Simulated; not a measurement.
# Si2Os2I, PBE: a self-consistent calculation at fixed positions

Program: an electronic-structure code (development build), plane waves with its own PAW datasets. The cell is a known structure type with other elements put in, at an estimated volume. It was generated, and needn't be a real material.

## Input

Lengths are in Å, energies in eV and positions fractional. Keys for the starting density, mixing and convergence are left out.

```yaml
crystal:
  lattice:
    - [0.0, 4.45224755, 0.0]
    - [4.45224755, 0.0, 0.0]
    - [2.22612428, 2.22612428, -5.21731407]
  atoms:
    - { symbol: Si, position: [0.381, 0.381, 0.238] }
    - { symbol: Si, position: [0.619, 0.619, 0.762] }
    - { symbol: Os, position: [0.75, 0.25, 0.5], spin: 2, spin_axis: [-0.42626, 0.29213, -0.85613] }
    - { symbol: Os, position: [0.25, 0.75, 0.5], spin: 2, spin_axis: [-0.98801, 0.15002, 0.03636] }
    - { symbol: I, position: [0.0, 0.0, 0.0] }
kpoints:
  mp_grid: { grid: [5, 5, 4], shift: [0.0, 0.0, 0.5] }
magnetization:
  noncollinear: true
  spin_orbit: false
scf:
  occupations: { method: methfessel_paxton, width: 0.0895 }
hamiltonian:
  pseudopotentials: { kind: paw }
  xc: pbe
basis:
  ecutwfc: 420
```

## Result

- Free energy: -31550.5404 eV per cell, -6310.1081 eV per atom (its zero depends on the PAW datasets)
- Energy extrapolated to zero smearing: -31550.5407 eV per cell
- Valence electrons: 57
- k-points at the start of the run: 30
- Spin: spinor wavefunctions, with every site's spin moment under 0.01 μB

Electrons near each atom are the smooth valence density's integral over a sphere (radii in Å: Si 1.40, Os 1.40, I 1.40). The spheres may overlap, only waves up to 11 Å⁻¹ are summed, and the values aren't ionic charges.

| Atom | Electrons |
|---|---|
| Si 1 | 3.37 |
| Si 2 | 3.37 |
| Os 3 | 14.58 |
| Os 4 | 14.58 |
| I 5 | 14.90 |

Long-wave Fourier components of the smooth valence density, as its integral over the cell times exp(-iG·r), in electrons:

| h k l | d, Å | Re | Im |
|---|---|---|---|
| 0 0 1 | 5.217 | -11.9 | 0.00 |
| 0 1 0 | 4.095 | 9.55 | 0.00 |
| 0 1 1 | 4.095 | 9.55 | 0.00 |
| 1 0 0 | 4.095 | 9.55 | 0.00 |
| 1 0 1 | 4.095 | 9.55 | 0.00 |
| 1 1 1 | 3.148 | -6.23 | 0.00 |
| 1 -1 0 | 3.148 | -6.24 | 0.00 |
| 0 1 2 | 2.741 | 10.3 | 0.00 |
| 0 1 -1 | 2.741 | 10.3 | 0.00 |
| 1 0 2 | 2.741 | 10.3 | 0.00 |
| 1 0 -1 | 2.741 | 10.3 | 0.00 |
| 1 1 0 | 2.696 | 25.2 | 0.00 |
| 1 1 2 | 2.696 | 25.2 | 0.00 |
| 1 -1 1 | 2.696 | 25.2 | 0.00 |

This state isn't known to be the ground state.
